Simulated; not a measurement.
# Br6Rb2Cl, r2SCANh: a self-consistent calculation at fixed positions

Program: an electronic-structure code (development build), plane waves with its own PAW datasets. The cell is a known structure type with other elements put in, then strained and with its atoms displaced. It was generated, and needn't be a real material.

## Input

Lengths are in Å, energies in eV and positions fractional. Keys for the starting density, mixing and convergence are left out.

```yaml
crystal:
  lattice:
    - [-0.00871, 5.543286, 5.44921]
    - [5.419514, -0.050387, 5.490887]
    - [5.448475, 5.613924, -0.079348]
  atoms:
    - { symbol: Br, position: [0.733525, 0.240795, 0.261348] }
    - { symbol: Br, position: [0.254666, 0.742007, 0.274448] }
    - { symbol: Br, position: [0.232193, 0.783672, 0.746909] }
    - { symbol: Br, position: [0.777136, 0.233472, 0.757848] }
    - { symbol: Br, position: [0.302531, 0.210887, 0.750346] }
    - { symbol: Br, position: [0.743714, 0.755349, 0.2211] }
    - { symbol: Rb, position: [0.270359, 0.187591, 0.295671] }
    - { symbol: Rb, position: [0.68858, 0.788173, 0.754592] }
    - { symbol: Cl, position: [0.045465, 0.978766, 0.011924] }
kpoints:
  mp_grid: { grid: [2, 2, 2], shift: [0, 0, 0] }
magnetization:
  spin_polarized: false
scf:
  occupations: { method: fermi_dirac }
hamiltonian:
  pseudopotentials: { kind: paw }
  xc: r2scanh
basis:
  ecutwfc: 500
```

## Result

The hybrid ran on the mesh above. Its free energy and density were then corrected to a 3×3×3 mesh, by adding the change that an r2SCAN run showed between the two meshes.

- Free energy: -24399.5828 eV per cell, -2711.0648 eV per atom (its zero depends on the PAW datasets)
- Valence electrons: 67
- k-points at the start of the run: 8
- Spin: not polarised

Electrons near each atom are the smooth valence density's integral over a sphere (radii in Å: Br 1.40, Rb 1.40, Cl 1.28). The spheres may overlap, only waves up to 11 Å⁻¹ are summed, and the values aren't ionic charges.

| Atom | Electrons |
|---|---|
| Br 1 | 5.90 |
| Br 2 | 5.90 |
| Br 3 | 5.93 |
| Br 4 | 5.91 |
| Br 5 | 5.93 |
| Br 6 | 5.91 |
| Rb 7 | 7.44 |
| Rb 8 | 7.44 |
| Cl 9 | 5.90 |

Long-wave Fourier components of the smooth valence density, as its integral over the cell times exp(-iG·r), in electrons:

| h k l | d, Å | Re | Im |
|---|---|---|---|
| 0 0 1 | 6.437 | 3.94 | 0.02 |
| 0 1 0 | 6.392 | 13.8 | 1.10 |
| 1 0 0 | 6.330 | 0.71 | -1.67 |
| 1 1 1 | 6.316 | 5.98 | -1.23 |
| 1 0 1 | 5.603 | 3.14 | 0.91 |
| 1 1 0 | 5.509 | 2.79 | -3.10 |
| 0 1 1 | 5.438 | 2.85 | 4.34 |
| 0 1 -1 | 3.971 | 5.66 | 1.22 |
| 1 1 2 | 3.909 | 6.33 | 0.65 |
| 1 -1 0 | 3.895 | 4.46 | -3.28 |
| 2 1 1 | 3.886 | 6.06 | 3.13 |
| 1 0 -1 | 3.883 | 6.45 | 2.97 |
| 1 2 1 | 3.857 | 6.73 | -0.23 |
| 1 0 2 | 3.390 | 10.2 | -2.52 |

This state isn't known to be the ground state.
